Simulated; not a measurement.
# Pd5Eu, PBEsol: a self-consistent calculation at fixed positions

Program: an electronic-structure code (development build), plane waves with its own PAW datasets. The cell is a known structure type with other elements put in, at an estimated volume. It was generated, and needn't be a real material.

## Input

Lengths are in Å, energies in eV and positions fractional. Keys for the starting density, mixing and convergence are left out.

```yaml
crystal:
  lattice:
    - [2.621231, 4.540101, 0.0]
    - [-2.621231, 4.540101, 0.0]
    - [0.0, 0.0, 4.219621]
  atoms:
    - { symbol: Pd, position: [0.5, 0.5, 0.5] }
    - { symbol: Pd, position: [0.5, 0.0, 0.5] }
    - { symbol: Pd, position: [0.0, 0.5, 0.5] }
    - { symbol: Eu, position: [0.0, 0.0, 0.0] }
    - { symbol: Pd, position: [0.3333, 0.3334, 0.0] }
    - { symbol: Pd, position: [0.6666, 0.6667, 0.0] }
kpoints:
  mp_grid: { grid: [4, 4, 4], shift: [0.0, 0.0, 0.5] }
magnetization:
  spin_polarized: false
scf:
  occupations: { method: fermi_dirac }
  lower_state_search: "off"
hamiltonian:
  pseudopotentials: { kind: paw }
  xc: pbesol
basis:
  ecutwfc: 420
```

## Result

- Free energy: -43193.6990 eV per cell, -7198.9498 eV per atom (its zero depends on the PAW datasets)
- Energy extrapolated to zero smearing: -43193.1717 eV per cell
- Valence electrons: 107
- k-points at the start of the run: 14
- Spin: not polarised

Electrons near each atom are the smooth valence density's integral over a sphere (radii in Å: Pd 1.40, Eu 1.40). The spheres may overlap, only waves up to 11 Å⁻¹ are summed, and the values aren't ionic charges.

| Atom | Electrons |
|---|---|
| Pd 1 | 17.56 |
| Pd 2 | 17.57 |
| Pd 3 | 17.57 |
| Eu 4 | 14.72 |
| Pd 5 | 17.55 |
| Pd 6 | 17.55 |

Long-wave Fourier components of the smooth valence density, as the integral over the cell of the density times exp(-iG·r), in electrons:

| h k l | d, Å | Re | Im |
|---|---|---|---|
| 0 1 0 | 4.540 | -16.7 | 0.00 |
| 1 0 0 | 4.540 | -16.7 | 0.00 |
| 1 1 0 | 4.540 | -16.7 | 0.00 |
| 0 0 1 | 4.220 | -1.94 | 0.00 |
| 0 1 1 | 3.091 | 9.83 | 0.00 |
| 0 1 -1 | 3.091 | 9.83 | 0.00 |
| 1 0 1 | 3.091 | 9.83 | 0.00 |
| 1 0 -1 | 3.091 | 9.83 | 0.00 |
| 1 1 1 | 3.091 | 9.84 | 0.00 |
| 1 1 -1 | 3.091 | 9.84 | 0.00 |
| 1 -1 0 | 2.621 | 18.5 | 0.01 |
| 1 2 0 | 2.621 | 18.5 | -0.01 |
| 2 1 0 | 2.621 | 18.5 | 0.01 |
| 0 2 0 | 2.270 | 24.5 | 0.01 |

This state isn't known to be the ground state. Spin polarisation was switched off, and a magnetic state may lie much lower.
